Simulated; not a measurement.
# Bi4O8Cl2Yb2, PBE: a self-consistent calculation at fixed positions

Program: an electronic-structure code (development build), plane waves with its own PAW datasets. The cell is a slab in vacuum. It was generated, and needn't be a real material.

## Input

Lengths are in Å, energies in eV and positions fractional. Keys for the starting density, mixing and convergence are left out.

```yaml
crystal:
  lattice:
    - [3.871202, 0.0, 0.0]
    - [-0.021995, -8.946575, 0.0]
    - [0.0, 0.0, 17.931889]
  atoms:
    - { symbol: Bi, position: [0.449833, 0.723762, 0.055385] }
    - { symbol: Bi, position: [0.475597, 0.716612, 0.261701] }
    - { symbol: Bi, position: [0.526197, 0.287626, 0.056062] }
    - { symbol: Bi, position: [0.461344, 0.312238, 0.275659] }
    - { symbol: O, position: [0.529349, 0.844128, 0.154694] }
    - { symbol: O, position: [0.424387, 0.820918, 0.378608] }
    - { symbol: O, position: [0.940012, 0.830856, 0.063827] }
    - { symbol: O, position: [0.982366, 0.842565, 0.279207] }
    - { symbol: O, position: [0.558748, 0.139885, 0.167667] }
    - { symbol: O, position: [0.502828, 0.163242, 0.388466] }
    - { symbol: O, position: [0.008201, 0.168198, 0.056368] }
    - { symbol: O, position: [0.987798, 0.152744, 0.261961] }
    - { symbol: Cl, position: [0.938517, 0.496234, 0.163331] }
    - { symbol: Cl, position: [0.966096, 0.468697, 0.379761] }
    - { symbol: Yb, position: [0.013244, 0.009697, 0.16946] }
    - { symbol: Yb, position: [0.975799, 0.996401, 0.375718] }
kpoints:
  mp_grid: { grid: [5, 2, 1], shift: [0.5, 0.0, 0.0] }
magnetization:
  spin_polarized: false
scf:
  occupations: { method: fermi_dirac }
  lower_state_search: "off"
hamiltonian:
  pseudopotentials: { kind: paw }
  xc: pbe
basis:
  ecutwfc: 420
```

## Result

- Free energy: -83876.7480 eV per cell, -5242.2968 eV per atom (its zero depends on the PAW datasets)
- Energy extrapolated to zero smearing: -83876.4767 eV per cell
- Valence electrons: 170
- k-points at the start of the run: 6
- Spin: not polarised

Electrons near each atom are the smooth valence density's integral over a sphere (radii in Å: Bi 1.40, O 0.95, Cl 1.28, Yb 1.40). The spheres may overlap, only waves up to 11 Å⁻¹ are summed, and the values aren't ionic charges.

| Atom | Electrons |
|---|---|
| Bi 1 | 12.83 |
| Bi 2 | 12.70 |
| Bi 3 | 12.66 |
| Bi 4 | 12.51 |
| O 5 | 5.68 |
| O 6 | 5.49 |
| O 7 | 5.62 |
| O 8 | 5.67 |
| O 9 | 5.62 |
| O 10 | 5.47 |
| O 11 | 5.59 |
| O 12 | 5.65 |
| Cl 13 | 6.18 |
| Cl 14 | 6.11 |
| Yb 15 | 22.20 |
| Yb 16 | 21.91 |

Long-wave Fourier components of the smooth valence density, as its integral over the cell times exp(-iG·r), in electrons:

| h k l | d, Å | Re | Im |
|---|---|---|---|
| 0 0 1 | 17.932 | 24.1 | -121 |
| 0 0 2 | 8.966 | -26.6 | -11.0 |
| 0 1 0 | 8.947 | 43.7 | -0.68 |
| 0 1 1 | 8.005 | -3.67 | -33.0 |
| 0 1 -1 | 8.005 | -3.22 | 34.9 |
| 0 1 2 | 6.333 | -9.09 | 0.64 |
| 0 1 -2 | 6.333 | -11.0 | -1.49 |
| 0 0 3 | 5.977 | 16.5 | -28.0 |
| 0 1 3 | 4.970 | -7.92 | -14.8 |
| 0 1 -3 | 4.970 | -7.30 | 15.4 |
| 0 0 4 | 4.483 | -21.1 | -13.0 |
| 0 2 0 | 4.473 | -6.54 | 4.12 |
| 0 2 1 | 4.340 | -20.3 | -4.60 |
| 0 2 -1 | 4.340 | -26.0 | -0.35 |

This state isn't known to be the ground state.
